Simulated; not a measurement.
# GdGa2, r2SCAN: a self-consistent calculation at fixed positions

Program: an electronic-structure code (development build), plane waves with its own PAW datasets. The cell matches entry 1522685 of the Crystallography Open Database, at 1.048 times its volume per atom.

## Input

Lengths are in Å, energies in eV and positions fractional. Keys for the starting density, mixing and convergence are left out.

```yaml
crystal:
  lattice:
    - [4.288915, 0.0, 0.0]
    - [-2.144458, 3.714314, 0.0]
    - [0.0, 0.0, 4.201573]
  atoms:
    - { symbol: Gd, position: [0.0, 0.0, 0.0] }
    - { symbol: Ga, position: [0.3333, 0.6667, 0.5] }
    - { symbol: Ga, position: [0.6666, 0.3333, 0.5] }
kpoints:
  mp_grid: { grid: [5, 5, 4], shift: [0.0, 0.0, 0.0] }
magnetization:
  spin_polarized: false
scf:
  occupations: { method: fermi_dirac }
  lower_state_search: "off"
hamiltonian:
  pseudopotentials: { kind: paw }
  xc: r2scan
basis:
  ecutwfc: 500
```

## Result

- Free energy: -16920.8674 eV per cell, -5640.2891 eV per atom (its zero depends on the PAW datasets)
- Energy extrapolated to zero smearing: -16920.7779 eV per cell
- Valence electrons: 44
- k-points at the start of the run: 27
- Spin: not polarised

Electrons near each atom are the smooth valence density's integral over a sphere (radii in Å: Gd 1.40, Ga 1.40). The spheres may overlap, only waves up to 11 Å⁻¹ are summed, and the values aren't ionic charges.

| Atom | Electrons |
|---|---|
| Gd 1 | 15.79 |
| Ga 2 | 12.29 |
| Ga 3 | 12.29 |

Long-wave Fourier components of the smooth valence density, as its integral over the cell times exp(-iG·r), in electrons:

| h k l | d, Å | Re | Im |
|---|---|---|---|
| 0 0 1 | 4.202 | -8.00 | 0.00 |
| 0 1 0 | 3.714 | 2.13 | 0.00 |
| 1 -1 0 | 3.714 | 2.12 | 0.00 |
| 1 0 0 | 3.714 | 2.12 | 0.00 |
| 0 1 1 | 2.783 | 18.6 | 0.00 |
| 0 1 -1 | 2.783 | 18.6 | 0.00 |
| 1 -1 1 | 2.783 | 18.6 | 0.00 |
| 1 -1 -1 | 2.783 | 18.6 | 0.00 |
| 1 0 1 | 2.783 | 18.6 | 0.00 |
| 1 0 -1 | 2.783 | 18.6 | 0.00 |
| 1 1 0 | 2.144 | 21.9 | 0.00 |
| 1 -2 0 | 2.144 | 21.9 | 0.00 |
| 2 -1 0 | 2.144 | 21.9 | 0.01 |
| 0 0 2 | 2.101 | 21.5 | 0.00 |

A later search on this cell and these settings reached a state 19 meV per atom lower, so the state above isn't the ground state.
